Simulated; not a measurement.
# La5Sb5, PBE: a self-consistent calculation at fixed positions

Program: an electronic-structure code (development build), plane waves with its own PAW datasets. The cell is a slab in vacuum. It was generated, and needn't be a real material.

## Input

Lengths are in Å, energies in eV and positions fractional. Keys for the starting density, mixing and convergence are left out.

```yaml
crystal:
  lattice:
    - [4.651549, 0.0, 0.0]
    - [2.345541, -4.01857, 0.0]
    - [0.0, 0.0, 28.639852]
  atoms:
    - { symbol: La, position: [0.283759, 0.226799, 0.111585] }
    - { symbol: La, position: [0.580558, 0.533082, 0.236703] }
    - { symbol: La, position: [0.935773, 0.854086, 0.361423] }
    - { symbol: La, position: [0.259789, 0.177741, 0.500601] }
    - { symbol: La, position: [0.53487, 0.576015, 0.634263] }
    - { symbol: Sb, position: [0.575187, 0.594877, 0.03306] }
    - { symbol: Sb, position: [0.942666, 0.885912, 0.172464] }
    - { symbol: Sb, position: [0.214146, 0.231219, 0.305554] }
    - { symbol: Sb, position: [0.571729, 0.502364, 0.434911] }
    - { symbol: Sb, position: [0.864415, 0.90061, 0.563349] }
kpoints:
  mp_grid: { grid: [5, 5, 1], shift: [0.5, 0.5, 0.0] }
magnetization:
  spin_polarized: false
scf:
  occupations: { method: fermi_dirac }
  lower_state_search: "off"
hamiltonian:
  pseudopotentials: { kind: paw }
  xc: pbe
basis:
  ecutwfc: 420
```

## Result

- Free energy: -63681.0196 eV per cell, -6368.1020 eV per atom (its zero depends on the PAW datasets)
- Energy extrapolated to zero smearing: -63680.8642 eV per cell
- Valence electrons: 130
- k-points at the start of the run: 13
- Spin: not polarised

Electrons near each atom are the smooth valence density's integral over a sphere (radii in Å: La 1.40, Sb 1.40). The spheres may overlap, only waves up to 11 Å⁻¹ are summed, and the values aren't ionic charges.

| Atom | Electrons |
|---|---|
| La 1 | 8.14 |
| La 2 | 8.15 |
| La 3 | 8.19 |
| La 4 | 8.18 |
| La 5 | 8.09 |
| Sb 6 | 12.91 |
| Sb 7 | 13.29 |
| Sb 8 | 13.31 |
| Sb 9 | 13.20 |
| Sb 10 | 13.22 |

Long-wave Fourier components of the smooth valence density, as its integral over the cell times exp(-iG·r), in electrons:

| h k l | d, Å | Re | Im |
|---|---|---|---|
| 0 0 1 | 28.640 | -26.8 | -48.4 |
| 0 0 2 | 14.320 | 13.2 | -20.4 |
| 0 0 3 | 9.547 | -1.10 | 2.14 |
| 0 0 4 | 7.160 | -2.87 | -11.9 |
| 0 0 5 | 5.728 | 7.76 | -2.46 |
| 0 0 6 | 4.773 | 6.59 | -0.79 |
| 0 0 7 | 4.091 | 12.6 | -19.4 |
| 1 1 0 | 4.035 | 9.99 | -1.25 |
| 0 1 0 | 4.019 | -5.33 | 6.40 |
| 1 0 0 | 4.017 | -6.56 | 5.91 |
| 1 1 1 | 3.995 | -0.97 | -6.02 |
| 1 1 -1 | 3.995 | -1.84 | -10.0 |
| 0 1 1 | 3.980 | -10.6 | 3.03 |
| 0 1 -1 | 3.980 | 1.15 | 3.37 |

This state isn't known to be the ground state.
